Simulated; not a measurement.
# Nb4Se4I4, PBE: a self-consistent calculation at fixed positions

Program: an electronic-structure code (development build), plane waves with its own PAW datasets. The cell is disordered. It was generated, and needn't be a real material.

## Input

Lengths are in Å, energies in eV and positions fractional. Keys for the starting density, mixing and convergence are left out.

```yaml
crystal:
  lattice:
    - [7.686045, -0.213414, -0.130702]
    - [-0.184895, 5.762494, 1.129479]
    - [-1.31899, -0.309963, 7.272659]
  atoms:
    - { symbol: Nb, position: [0.733453, 0.741729, 0.923028] }
    - { symbol: Nb, position: [0.131856, 0.59011, 0.266558] }
    - { symbol: Nb, position: [0.959138, 0.240286, 0.849723] }
    - { symbol: Nb, position: [0.366136, 0.429605, 0.796977] }
    - { symbol: Se, position: [0.107177, 0.77323, 0.846221] }
    - { symbol: Se, position: [0.50797, 0.34394, 0.213891] }
    - { symbol: Se, position: [0.814746, 0.44818, 0.450435] }
    - { symbol: Se, position: [0.519412, 0.678154, 0.467993] }
    - { symbol: I, position: [0.564572, 0.120195, 0.593893] }
    - { symbol: I, position: [0.795551, 0.980276, 0.289644] }
    - { symbol: I, position: [0.422565, 0.903588, 0.090739] }
    - { symbol: I, position: [0.168834, 0.0258, 0.498456] }
kpoints:
  mp_grid: { grid: [3, 3, 3], shift: [0.0, 0.0, 0.5] }
magnetization:
  spin_polarized: false
scf:
  occupations: { method: fermi_dirac }
  lower_state_search: "off"
hamiltonian:
  pseudopotentials: { kind: paw }
  xc: pbe
basis:
  ecutwfc: 420
```

## Result

- Free energy: -70124.1329 eV per cell, -5843.6777 eV per atom (its zero depends on the PAW datasets)
- Energy extrapolated to zero smearing: -70123.8681 eV per cell
- Valence electrons: 184
- k-points at the start of the run: 14
- Spin: not polarised

Electrons near each atom are the smooth valence density's integral over a sphere (radii in Å: Nb 1.40, Se 1.40, I 1.40). The spheres may overlap, only waves up to 11 Å⁻¹ are summed, and the values aren't ionic charges.

| Atom | Electrons |
|---|---|
| Nb 1 | 10.88 |
| Nb 2 | 10.84 |
| Nb 3 | 10.83 |
| Nb 4 | 10.88 |
| Se 5 | 14.89 |
| Se 6 | 14.89 |
| Se 7 | 14.90 |
| Se 8 | 14.93 |
| I 9 | 15.07 |
| I 10 | 15.08 |
| I 11 | 15.05 |
| I 12 | 15.05 |

Long-wave Fourier components of the smooth valence density, as its integral over the cell times exp(-iG·r), in electrons:

| h k l | d, Å | Re | Im |
|---|---|---|---|
| 1 0 0 | 7.540 | -17.9 | 4.53 |
| 0 0 1 | 7.181 | -16.8 | -10.3 |
| 0 1 0 | 5.802 | 6.96 | 9.38 |
| 1 0 -1 | 5.766 | -5.52 | -24.2 |
| 0 1 1 | 4.870 | 2.65 | 14.7 |
| 1 0 1 | 4.774 | 16.8 | 2.51 |
| 1 -1 0 | 4.674 | -6.41 | -6.88 |
| 1 1 0 | 4.526 | 10.7 | 2.75 |
| 1 -1 -1 | 4.414 | -4.05 | 4.04 |
| 0 1 -1 | 4.225 | -1.50 | 12.9 |
| 1 1 1 | 3.830 | -2.67 | 16.5 |
| 1 1 -1 | 3.828 | -10.1 | 16.2 |
| 2 0 0 | 3.770 | 14.6 | -7.29 |
| 2 0 -1 | 3.629 | -3.73 | 11.8 |

This state isn't known to be the ground state.
